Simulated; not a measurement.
# Ta2O7K2Sr, r2SCAN: a self-consistent calculation at fixed positions

Program: an electronic-structure code (development build), plane waves with its own PAW datasets. The cell is a slab in vacuum. It was generated, and needn't be a real material.

## Input

Lengths are in Å, energies in eV and positions fractional. Keys for the starting density, mixing and convergence are left out.

```yaml
crystal:
  lattice:
    - [11.693571, 0.0, 0.0]
    - [0.789549, -4.027087, 0.0]
    - [0.0, 0.0, 20.66992911]
  atoms:
    - { symbol: Ta, position: [0.217209, 0.37967, 0.49406782] }
    - { symbol: Ta, position: [0.849212, 0.583937, 0.52525134] }
    - { symbol: O, position: [0.690611, 0.674622, 0.54535082] }
    - { symbol: O, position: [0.392876, 0.33165, 0.4768357] }
    - { symbol: O, position: [0.034239, 0.487438, 0.50931584] }
    - { symbol: O, position: [0.837623, 0.551184, 0.4284195] }
    - { symbol: O, position: [0.858535, 0.062893, 0.5268601] }
    - { symbol: O, position: [0.236686, 0.384213, 0.58877459] }
    - { symbol: O, position: [0.204383, 0.905543, 0.49306039] }
    - { symbol: K, position: [0.626194, 0.188667, 0.44920869] }
    - { symbol: K, position: [0.440859, 0.775465, 0.57257452] }
    - { symbol: Sr, position: [0.005894, 0.998677, 0.41122541] }
kpoints:
  mp_grid: { grid: [2, 5, 1], shift: [0.0, 0.0, 0.0] }
magnetization:
  spin_polarized: false
scf:
  occupations: { method: fermi_dirac, width: 0.0204 }
  lower_state_search: "off"
hamiltonian:
  pseudopotentials: { kind: paw }
  xc: r2scan
efield:
  axis: 3
  dipole_correction: true
  amplitude: -0.164
basis:
  ecutwfc: 500
```

## Result

- Free energy: -30516.5570 eV per cell, -2543.0464 eV per atom (its zero depends on the PAW datasets)
- Energy extrapolated to zero smearing: -30516.5569 eV per cell
- Valence electrons: 96
- k-points at the start of the run: 6
- Spin: not polarised

Electrons near each atom are the smooth valence density's integral over a sphere (radii in Å: Ta 1.40, O 0.95, K 1.40, Sr 1.40). The spheres may overlap, only waves up to 11 Å⁻¹ are summed, and the values aren't ionic charges.

| Atom | Electrons |
|---|---|
| Ta 1 | 11.35 |
| Ta 2 | 11.50 |
| O 3 | 5.68 |
| O 4 | 5.58 |
| O 5 | 5.66 |
| O 6 | 5.62 |
| O 7 | 5.73 |
| O 8 | 5.52 |
| O 9 | 5.70 |
| K 10 | 7.81 |
| K 11 | 7.80 |
| Sr 12 | 7.93 |

Long-wave Fourier components of the smooth valence density, as the integral over the cell of the density times exp(-iG·r), in electrons:

| h k l | d, Å | Re | Im |
|---|---|---|---|
| 0 0 1 | 20.670 | -90.1 | 0.23 |
| 1 0 0 | 11.475 | 12.8 | -0.95 |
| 0 0 2 | 10.335 | 74.1 | -0.82 |
| 1 0 1 | 10.033 | -8.54 | -4.38 |
| 1 0 -1 | 10.033 | -15.5 | 6.01 |
| 1 0 2 | 7.679 | 4.83 | 7.42 |
| 1 0 -2 | 7.679 | 15.2 | -8.69 |
| 0 0 3 | 6.890 | -52.6 | 1.87 |
| 1 0 3 | 5.907 | -3.76 | -6.36 |
| 1 0 -3 | 5.907 | -11.8 | 8.17 |
| 2 0 0 | 5.738 | -12.1 | 8.76 |
| 2 0 1 | 5.529 | 9.90 | -12.7 |
| 2 0 -1 | 5.529 | 14.4 | -3.56 |
| 0 0 4 | 5.168 | 31.2 | -3.15 |

This state isn't known to be the ground state.
